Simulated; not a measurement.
# Ge4Nb5Au4, r2SCAN: a self-consistent calculation at fixed positions

Program: an electronic-structure code (development build), plane waves with its own PAW datasets. The cell is a known structure type with other elements put in, at an estimated volume. It was generated, and needn't be a real material.

## Input

Lengths are in Å, energies in eV and positions fractional. Keys for the starting density, mixing and convergence are left out.

```yaml
crystal:
  lattice:
    - [0.0, 0.0, 3.8498424]
    - [5.30980022, -5.30980022, 1.9249212]
    - [5.30980022, 5.30980022, -1.9249212]
  atoms:
    - { symbol: Ge, position: [0.24482, 0.82177, 0.31141] }
    - { symbol: Ge, position: [0.06659, 0.68859, 0.82177] }
    - { symbol: Ge, position: [0.75518, 0.17823, 0.68859] }
    - { symbol: Ge, position: [0.93341, 0.31141, 0.17823] }
    - { symbol: Nb, position: [0.38055, 0.92917, 0.69027] }
    - { symbol: Nb, position: [0.30972, 0.30973, 0.92917] }
    - { symbol: Nb, position: [0.61945, 0.07083, 0.30973] }
    - { symbol: Nb, position: [0.69028, 0.69027, 0.07083] }
    - { symbol: Au, position: [0.11028, 0.29519, 0.51575] }
    - { symbol: Au, position: [0.40547, 0.48425, 0.29519] }
    - { symbol: Au, position: [0.88972, 0.70481, 0.48425] }
    - { symbol: Au, position: [0.59453, 0.51575, 0.70481] }
    - { symbol: Nb, position: [0.0, 0.0, 0.0] }
kpoints:
  mp_grid: { grid: [5, 3, 3], shift: [0.0, 0.5, 0.5] }
magnetization:
  spin_polarized: false
scf:
  occupations: { method: methfessel_paxton, width: 0.1671 }
  lower_state_search: "off"
hamiltonian:
  pseudopotentials: { kind: paw }
  xc: r2scan
basis:
  ecutwfc: 500
```

## Result

- Free energy: -92686.7009 eV per cell, -7129.7462 eV per atom (its zero depends on the PAW datasets)
- Energy extrapolated to zero smearing: -92686.7015 eV per cell
- Valence electrons: 197
- k-points at the start of the run: 23
- Spin: not polarised

Electrons near each atom are the smooth valence density's integral over a sphere (radii in Å: Ge 1.40, Nb 1.40, Au 1.40). The spheres may overlap, only waves up to 11 Å⁻¹ are summed, and the values aren't ionic charges.

| Atom | Electrons |
|---|---|
| Ge 1 | 13.56 |
| Ge 2 | 13.56 |
| Ge 3 | 13.56 |
| Ge 4 | 13.56 |
| Nb 5 | 11.21 |
| Nb 6 | 11.21 |
| Nb 7 | 11.21 |
| Nb 8 | 11.21 |
| Au 9 | 18.18 |
| Au 10 | 18.18 |
| Au 11 | 18.18 |
| Au 12 | 18.18 |
| Nb 13 | 11.35 |

Long-wave Fourier components of the smooth valence density, as its integral over the cell times exp(-iG·r), in electrons:

| h k l | d, Å | Re | Im |
|---|---|---|---|
| 0 0 1 | 7.509 | -19.0 | 0.00 |
| 0 1 0 | 7.509 | -19.0 | 0.00 |
| 0 1 1 | 5.310 | 6.71 | 0.00 |
| 0 1 -1 | 5.310 | 6.71 | 0.00 |
| 0 0 2 | 3.755 | -18.4 | 0.00 |
| 0 2 0 | 3.755 | -18.4 | 0.00 |
| 1 0 0 | 3.619 | 8.89 | 0.00 |
| 1 0 -1 | 3.619 | 8.88 | 0.00 |
| 1 1 0 | 3.619 | 8.88 | 0.00 |
| 1 1 -1 | 3.619 | 8.88 | 0.00 |
| 0 1 2 | 3.358 | -9.05 | 0.00 |
| 0 1 -2 | 3.358 | 22.9 | 0.00 |
| 0 2 1 | 3.358 | 22.9 | 0.00 |
| 0 2 -1 | 3.358 | -9.05 | 0.00 |

This state isn't known to be the ground state.
